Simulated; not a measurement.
# Tm2KSe6, RPBE +U: a self-consistent calculation at fixed positions

Program: an electronic-structure code (development build), plane waves with its own PAW datasets. The cell is a known structure type with other elements put in, at an estimated volume. It was generated, and needn't be a real material.

## Input

Lengths are in Å, energies in eV and positions fractional. Keys for the starting density, mixing and convergence are left out.

```yaml
crystal:
  lattice:
    - [0.0, 5.49455, 0.0]
    - [4.012412, 0.0, 0.0]
    - [2.006206, 2.747275, -10.718119]
  atoms:
    - { symbol: Tm, position: [0.32122, 0.82122, 0.35756], spin: 2.0 }
    - { symbol: Tm, position: [0.67878, 0.17878, 0.64244], spin: 2.0 }
    - { symbol: K, position: [0.0, 0.0, 0.0] }
    - { symbol: Se, position: [0.22643, 0.22643, 0.54714] }
    - { symbol: Se, position: [0.77357, 0.77357, 0.45286] }
    - { symbol: Se, position: [0.63881, 0.39568, 0.20864] }
    - { symbol: Se, position: [0.15255, 0.39568, 0.20864] }
    - { symbol: Se, position: [0.36119, 0.60432, 0.79136] }
    - { symbol: Se, position: [0.84745, 0.60432, 0.79136] }
kpoints:
  mp_grid: { grid: [4, 5, 2], shift: [0.5, 0.0, 0.5] }
magnetization:
  spin_polarized: true
scf:
  occupations: { method: gaussian, width: 0.2179 }
hamiltonian:
  pseudopotentials: { kind: paw }
  xc: rpbe
  hubbard:
    projectors: all-electron-ortho-atomic
    sites:
      - { species: Tm, l: f, u_eff: 4.71 }
      - { species: Se, l: p, u_eff: 0.0 }
    v: [{ species: [Tm, Se], l: [f, p], v: 1.01, r_cut: 3.427 }]
basis:
  ecutwfc: 420
```

## Result

- Free energy: -60247.6479 eV per cell, -6694.1831 eV per atom (its zero depends on the PAW datasets)
- Energy extrapolated to zero smearing: -60247.6027 eV per cell
- Valence electrons: 151
- k-points at the start of the run: 20
- Spin: collinear
- Total spin moment of the cell: about 3.8 μB

Electrons near each atom are the smooth valence density's integral over a sphere (radii in Å: Tm 1.40, K 1.40, Se 1.40). The spheres may overlap, only waves up to 11 Å⁻¹ are summed, and the values aren't ionic charges. The spin moments are the program's own, from other spheres that don't overlap.

| Atom | Electrons | Spin moment, μB |
|---|---|---|
| Tm 1 | 20.70 | 1.83 |
| Tm 2 | 20.70 | 1.83 |
| K 3 | 7.83 | 0.00 |
| Se 4 | 15.01 | 0.00 |
| Se 5 | 15.01 | 0.00 |
| Se 6 | 14.94 | 0.01 |
| Se 7 | 14.94 | 0.02 |
| Se 8 | 14.94 | 0.01 |
| Se 9 | 14.94 | 0.02 |

Long-wave Fourier components of the smooth valence density, as its integral over the cell times exp(-iG·r), in electrons:

| h k l | d, Å | Re | Im |
|---|---|---|---|
| 0 0 1 | 10.718 | -32.9 | 0.00 |
| 0 0 2 | 5.359 | -26.6 | 0.00 |
| 1 0 0 | 5.322 | -7.73 | 0.00 |
| 1 0 1 | 5.322 | -7.73 | 0.00 |
| 1 0 2 | 4.356 | 32.2 | 0.00 |
| 1 0 -1 | 4.356 | 32.2 | 0.00 |
| 0 1 0 | 3.944 | -14.5 | 0.00 |
| 0 1 1 | 3.944 | -14.6 | 0.00 |
| 0 0 3 | 3.573 | -12.4 | 0.00 |
| 0 1 2 | 3.499 | -19.3 | 0.00 |
| 0 1 -1 | 3.499 | -19.3 | 0.00 |
| 1 0 3 | 3.380 | -2.77 | 0.00 |
| 1 0 -2 | 3.380 | -2.77 | 0.00 |
| 1 1 1 | 3.240 | -2.16 | 0.00 |

This state isn't known to be the ground state. An open f shell has many self-consistent states, and a run often ends in a higher one.
